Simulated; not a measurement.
# BCe2C2, r2SCAN +U with spin-orbit coupling: a self-consistent calculation at fixed positions

Program: an electronic-structure code (development build), plane waves with its own PAW datasets. The cell is a known structure type with other elements put in, then strained and with its atoms displaced. It was generated, and needn't be a real material.

## Input

Lengths are in Å, energies in eV and positions fractional. Keys for the starting density, mixing and convergence are left out.

```yaml
crystal:
  lattice:
    - [0.005486, 3.721101, -0.020784]
    - [3.743031, 0.005486, -0.032975]
    - [1.927173, 1.896646, -6.00762]
  atoms:
    - { symbol: B, position: [0.9926, 0.998706, 0.997769] }
    - { symbol: Ce, position: [0.322312, 0.357422, 0.303216] }
    - { symbol: Ce, position: [0.653193, 0.653096, 0.710734] }
    - { symbol: C, position: [0.136969, 0.151197, 0.717104] }
    - { symbol: C, position: [0.872164, 0.854892, 0.263629] }
kpoints:
  mp_grid: { grid: [5, 5, 3], shift: [0.0, 0.5, 0.0] }
magnetization:
  noncollinear: true
  spin_orbit: true
scf:
  occupations: { method: fermi_dirac }
hamiltonian:
  pseudopotentials: { kind: paw_fr }
  xc: r2scan
  hubbard:
    projectors: all-electron-ortho-atomic
    sites: [{ species: Ce, l: f, u_eff: 6.69 }]
basis:
  ecutwfc: 500
```

## Result

- Free energy: -13806.9029 eV per cell, -2761.3806 eV per atom (its zero depends on the PAW datasets)
- Energy extrapolated to zero smearing: -13806.8120 eV per cell
- Valence electrons: 35
- k-points at the start of the run: 38
- Spin: spinor wavefunctions, with every site's spin moment under 0.01 μB

Electrons near each atom are the smooth valence density's integral over a sphere (radii in Å: B 1.15, Ce 1.40, C 1.06). The spheres may overlap, only waves up to 11 Å⁻¹ are summed, and the values aren't ionic charges.

| Atom | Electrons |
|---|---|
| B 1 | 3.00 |
| Ce 2 | 9.28 |
| Ce 3 | 9.26 |
| C 4 | 3.80 |
| C 5 | 3.83 |

Eigenvalues of the Hubbard occupation matrices (spin and orbital together):

- Ce 2 4f: 0.01 0.01 0.01 0.01 0.01 0.01 0.01 0.01 0.01 0.01 0.03 0.03 0.25 0.25
- Ce 3 4f: 0.01 0.01 0.01 0.01 0.01 0.01 0.01 0.01 0.01 0.01 0.02 0.02 0.27 0.27

Long-wave Fourier components of the smooth valence density, as its integral over the cell times exp(-iG·r), in electrons:

| h k l | d, Å | Re | Im |
|---|---|---|---|
| 0 0 1 | 5.980 | -3.89 | 0.20 |
| 0 1 1 | 3.590 | -1.16 | 0.74 |
| 1 0 1 | 3.564 | -2.55 | -0.04 |
| 0 1 0 | 3.554 | -1.81 | 0.18 |
| 1 0 0 | 3.542 | -0.26 | -0.48 |
| 0 0 2 | 2.990 | -10.7 | 0.08 |
| 0 1 2 | 2.753 | 4.61 | -1.19 |
| 1 0 2 | 2.735 | 4.01 | -0.36 |
| 1 0 -1 | 2.705 | 4.52 | 1.23 |
| 0 1 -1 | 2.705 | 4.10 | 0.38 |
| 1 1 1 | 2.642 | 12.0 | 0.12 |
| 1 -1 0 | 2.635 | 11.8 | 0.73 |
| 1 1 2 | 2.435 | -0.60 | 0.07 |
| 1 -1 -1 | 2.415 | -1.49 | -0.29 |

A later search on this cell and these settings reached a lower state, so the state above isn't the ground state. An open f shell has many self-consistent states, and a run often ends in a higher one.
